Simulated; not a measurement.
# Ge, PBE: a self-consistent calculation at fixed positions

Program: an electronic-structure code (development build), plane waves with its own PAW datasets. The system is an isolated atom, molecule or cluster in a periodic box.

## Input

Lengths are in Å, energies in eV and positions fractional. Keys for the starting density, mixing and convergence are left out.

```yaml
crystal:
  lattice:
    - [5.68185, 0.0, 0.0]
    - [0.0, 9.22104, 0.0]
    - [0.0, 0.0, 8.01012]
  atoms:
    - { symbol: Ge, position: [0.493721, 0.845816, 0.931415] }
kpoints:
  mp_grid: { grid: [1, 1, 1], shift: [0.0, 0.0, 0.0] }
magnetization:
  spin_polarized: false
scf:
  occupations: { method: fermi_dirac }
  lower_state_search: "off"
hamiltonian:
  pseudopotentials: { kind: paw }
  xc: pbe
basis:
  ecutwfc: 420
```

## Result

- Free energy: -4290.7981 eV per cell, -4290.7981 eV per atom (its zero depends on the PAW datasets)
- Energy extrapolated to zero smearing: -4290.6189 eV per cell
- Valence electrons: 14
- k-points at the start of the run: 1
- Spin: not polarised

Electrons near each atom are the smooth valence density's integral over a sphere (radii in Å: Ge 1.40). The spheres may overlap, only waves up to 11 Å⁻¹ are summed, and the values aren't ionic charges.

| Atom | Electrons |
|---|---|
| Ge 1 | 12.30 |

Long-wave Fourier components of the smooth valence density, as its integral over the cell times exp(-iG·r), in electrons:

| h k l | d, Å | Re | Im |
|---|---|---|---|
| 0 1 0 | 9.221 | 7.48 | 10.9 |
| 0 0 1 | 8.010 | 11.8 | 5.43 |
| 0 1 1 | 6.047 | 2.10 | 12.2 |
| 0 1 -1 | 6.047 | 10.6 | 6.32 |
| 1 0 0 | 5.682 | -12.4 | -0.49 |
| 1 1 0 | 4.837 | -6.30 | -9.98 |
| 1 -1 0 | 4.837 | -7.06 | 9.45 |
| 1 0 1 | 4.634 | -10.4 | -5.28 |
| 1 0 -1 | 4.634 | -10.8 | 4.44 |
| 0 2 0 | 4.611 | -4.10 | 10.7 |
| 1 1 1 | 4.141 | -1.47 | -11.1 |
| 1 1 -1 | 4.141 | -9.36 | -6.09 |
| 1 -1 1 | 4.141 | -9.81 | 5.34 |
| 1 -1 -1 | 4.141 | -2.33 | 10.9 |

This state isn't known to be the ground state.
